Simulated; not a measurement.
# ScB2, PBE: a self-consistent calculation at fixed positions

Program: an electronic-structure code (development build), plane waves with its own PAW datasets. The cell is strained, with displaced atoms. It was generated, and needn't be a real material.

## Input

Lengths are in Å, energies in eV and positions fractional. Keys for the starting density, mixing and convergence are left out.

```yaml
crystal:
  lattice:
    - [1.599327, 2.770922, 0.019689]
    - [-1.631299, 2.789381, 0.003199]
    - [0.018427, 0.014766, 3.53658]
  atoms:
    - { symbol: Sc, position: [0.027294, 0.94977, 0.962278] }
    - { symbol: B, position: [0.328243, 0.375726, 0.446062] }
    - { symbol: B, position: [0.653371, 0.651374, 0.53649] }
kpoints:
  mp_grid: { grid: [6, 6, 5], shift: [0.5, 0.5, 0.0] }
magnetization:
  spin_polarized: false
scf:
  occupations: { method: fermi_dirac, width: 0.0336 }
  lower_state_search: "off"
hamiltonian:
  pseudopotentials: { kind: paw }
  xc: pbe
basis:
  ecutwfc: 420
```

## Result

- Free energy: -2449.3818 eV per cell, -816.4606 eV per atom (its zero depends on the PAW datasets)
- Energy extrapolated to zero smearing: -2449.3785 eV per cell
- Valence electrons: 17
- k-points at the start of the run: 90
- Spin: not polarised

Electrons near each atom are the smooth valence density's integral over a sphere (radii in Å: Sc 1.40, B 1.15). The spheres may overlap, only waves up to 11 Å⁻¹ are summed, and the values aren't ionic charges.

| Atom | Electrons |
|---|---|
| Sc 1 | 9.90 |
| B 2 | 3.05 |
| B 3 | 3.08 |

Long-wave Fourier components of the smooth valence density, as its integral over the cell times exp(-iG·r), in electrons:

| h k l | d, Å | Re | Im |
|---|---|---|---|
| 0 0 1 | 3.536 | 3.70 | 1.55 |
| 0 1 0 | 2.807 | 4.01 | 2.03 |
| 1 1 0 | 2.780 | 5.10 | 0.88 |
| 1 0 0 | 2.779 | 4.51 | -1.10 |
| 0 1 -1 | 2.204 | 5.86 | 0.17 |
| 1 0 1 | 2.199 | 4.95 | 0.34 |
| 1 1 1 | 2.195 | 5.04 | 1.72 |
| 0 1 1 | 2.194 | 4.48 | 2.37 |
| 1 1 -1 | 2.177 | 4.50 | -0.41 |
| 1 0 -1 | 2.171 | 5.20 | -1.77 |
| 0 0 2 | 1.768 | 3.38 | 1.54 |
| 1 2 0 | 1.616 | 2.68 | 1.22 |
| 1 -1 0 | 1.615 | 2.73 | -1.26 |
| 2 1 0 | 1.600 | 2.86 | -0.07 |

This state isn't known to be the ground state.
